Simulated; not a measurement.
# Al2O4H4, r2SCAN: a self-consistent calculation at fixed positions

Program: an electronic-structure code (development build), plane waves with its own PAW datasets. The cell is strained, with displaced atoms. It was generated, and needn't be a real material.

## Input

Lengths are in Å, energies in eV and positions fractional. Keys for the starting density, mixing and convergence are left out.

```yaml
crystal:
  lattice:
    - [2.864704, -0.027802, -0.028629]
    - [1.491514, -6.095839, -0.179165]
    - [0.036921, -0.099907, -3.634444]
  atoms:
    - { symbol: Al, position: [0.682486, 0.627937, 0.72673] }
    - { symbol: Al, position: [0.30699, 0.357783, 0.247986] }
    - { symbol: O, position: [0.288198, 0.421266, 0.760011] }
    - { symbol: O, position: [0.656671, 0.583624, 0.290532] }
    - { symbol: O, position: [0.078283, 0.830996, 0.743865] }
    - { symbol: O, position: [0.912418, 0.165912, 0.277665] }
    - { symbol: H, position: [0.011863, 0.962689, 0.587262] }
    - { symbol: H, position: [0.982059, 0.038808, 0.111885] }
    - { symbol: H, position: [0.950695, 0.045592, 0.389204] }
    - { symbol: H, position: [0.995794, 0.98307, 0.892558] }
kpoints:
  mp_grid: { grid: [6, 3, 5], shift: [0.0, 0.0, 0.5] }
magnetization:
  spin_polarized: false
scf:
  occupations: { method: methfessel_paxton, width: 0.0244 }
  lower_state_search: "off"
hamiltonian:
  pseudopotentials: { kind: paw }
  xc: r2scan
total_charge: 1
basis:
  ecutwfc: 500
```

## Result

- Free energy: -3425.0823 eV per cell, -342.5082 eV per atom (its zero depends on the PAW datasets)
- Energy extrapolated to zero smearing: -3425.0822 eV per cell
- Valence electrons: 33
- k-points at the start of the run: 46
- Spin: not polarised

Electrons near each atom are the smooth valence density's integral over a sphere (radii in Å: Al 1.40, O 0.95, H 0.66). The spheres may overlap, only waves up to 11 Å⁻¹ are summed, and the values aren't ionic charges.

| Atom | Electrons |
|---|---|
| Al 1 | 4.43 |
| Al 2 | 3.93 |
| O 3 | 5.95 |
| O 4 | 5.95 |
| O 5 | 6.07 |
| O 6 | 6.29 |
| H 7 | 1.23 |
| H 8 | 1.16 |
| H 9 | 1.69 |
| H 10 | 0.99 |

Long-wave Fourier components of the smooth valence density, as its integral over the cell times exp(-iG·r), in electrons:

| h k l | d, Å | Re | Im |
|---|---|---|---|
| 0 1 0 | 6.074 | -3.74 | -0.01 |
| 0 0 1 | 3.630 | -2.03 | 0.17 |
| 0 1 1 | 3.193 | -3.92 | -0.65 |
| 0 1 -1 | 3.044 | 4.66 | -0.06 |
| 0 2 0 | 3.037 | 2.24 | -0.48 |
| 1 1 0 | 2.799 | 8.34 | 0.19 |
| 1 0 0 | 2.776 | 5.73 | -0.18 |
| 0 2 1 | 2.394 | -12.9 | 1.61 |
| 1 2 0 | 2.359 | 6.08 | 0.58 |
| 1 -1 0 | 2.318 | 7.58 | 1.38 |
| 0 2 -1 | 2.269 | 12.8 | 1.27 |
| 1 1 1 | 2.251 | -11.3 | 0.04 |
| 1 0 1 | 2.212 | 9.66 | -0.15 |
| 1 0 -1 | 2.198 | -9.88 | -2.38 |

This state isn't known to be the ground state.
